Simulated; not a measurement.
# Li4S8Ga4, r2SCAN: a self-consistent calculation at fixed positions

Program: an electronic-structure code (development build), plane waves with its own PAW datasets. The cell is a known structure type with other elements put in, then strained and with its atoms displaced. It was generated, and needn't be a real material.

## Input

Lengths are in Å, energies in eV and positions fractional. Keys for the starting density, mixing and convergence are left out.

```yaml
crystal:
  lattice:
    - [6.530681, 0.104329, -0.013627]
    - [0.125785, 7.980986, -0.05555]
    - [-0.013035, -0.044072, 6.278544]
  atoms:
    - { symbol: Li, position: [0.428779, 0.899295, 0.117875] }
    - { symbol: Li, position: [0.595157, 0.125931, 0.579717] }
    - { symbol: Li, position: [0.089885, 0.375454, 0.616646] }
    - { symbol: Li, position: [0.918118, 0.630067, 0.157467] }
    - { symbol: S, position: [0.957131, 0.639068, 0.516082] }
    - { symbol: S, position: [0.114883, 0.370243, 0.001106] }
    - { symbol: S, position: [0.58945, 0.131498, 0.034198] }
    - { symbol: S, position: [0.411603, 0.860805, 0.508008] }
    - { symbol: S, position: [0.020332, 0.924601, 0.995428] }
    - { symbol: S, position: [0.932181, 0.137782, 0.526896] }
    - { symbol: S, position: [0.453022, 0.38629, 0.491198] }
    - { symbol: S, position: [0.543627, 0.614887, 0.009169] }
    - { symbol: Ga, position: [0.069316, 0.853898, 0.627946] }
    - { symbol: Ga, position: [0.975881, 0.141098, 0.113238] }
    - { symbol: Ga, position: [0.422083, 0.385725, 0.133025] }
    - { symbol: Ga, position: [0.592167, 0.618833, 0.65214] }
kpoints:
  mp_grid: { grid: [3, 3, 3], shift: [0.5, 0.0, 0.5] }
magnetization:
  spin_polarized: false
scf:
  occupations: { method: fermi_dirac }
  lower_state_search: "off"
hamiltonian:
  pseudopotentials: { kind: paw }
  xc: r2scan
basis:
  ecutwfc: 500
```

## Result

- Free energy: -23243.3210 eV per cell, -1452.7076 eV per atom (its zero depends on the PAW datasets)
- Energy extrapolated to zero smearing: -23243.3210 eV per cell
- Valence electrons: 112
- k-points at the start of the run: 14
- Spin: not polarised

Electrons near each atom are the smooth valence density's integral over a sphere (radii in Å: Li 1.40, S 1.32, Ga 1.40). The spheres may overlap, only waves up to 11 Å⁻¹ are summed, and the values aren't ionic charges.

| Atom | Electrons |
|---|---|
| Li 1 | 2.85 |
| Li 2 | 2.93 |
| Li 3 | 3.03 |
| Li 4 | 2.72 |
| S 5 | 5.61 |
| S 6 | 5.54 |
| S 7 | 5.36 |
| S 8 | 5.35 |
| S 9 | 5.75 |
| S 10 | 5.34 |
| S 11 | 5.44 |
| S 12 | 5.49 |
| Ga 13 | 12.36 |
| Ga 14 | 12.61 |
| Ga 15 | 12.51 |
| Ga 16 | 12.04 |

Long-wave Fourier components of the smooth valence density, as the integral over the cell of the density times exp(-iG·r), in electrons:

| h k l | d, Å | Re | Im |
|---|---|---|---|
| 0 1 0 | 7.977 | -2.40 | -1.16 |
| 1 0 0 | 6.528 | 1.92 | -2.67 |
| 0 0 1 | 6.278 | 0.95 | 0.81 |
| 1 1 0 | 5.133 | 22.2 | -0.35 |
| 1 -1 0 | 4.976 | 26.2 | 0.71 |
| 0 1 -1 | 4.967 | 20.8 | -18.9 |
| 0 1 1 | 4.901 | -18.5 | -19.2 |
| 1 0 -1 | 4.534 | 2.91 | -4.17 |
| 1 0 1 | 4.516 | -4.05 | 0.06 |
| 1 1 -1 | 3.997 | -7.11 | 0.62 |
| 0 2 0 | 3.989 | -1.33 | -1.02 |
| 1 1 1 | 3.950 | 6.77 | 4.40 |
| 1 -1 1 | 3.910 | 13.8 | 11.2 |
| 1 -1 -1 | 3.889 | 0.36 | 11.4 |

This state isn't known to be the ground state.
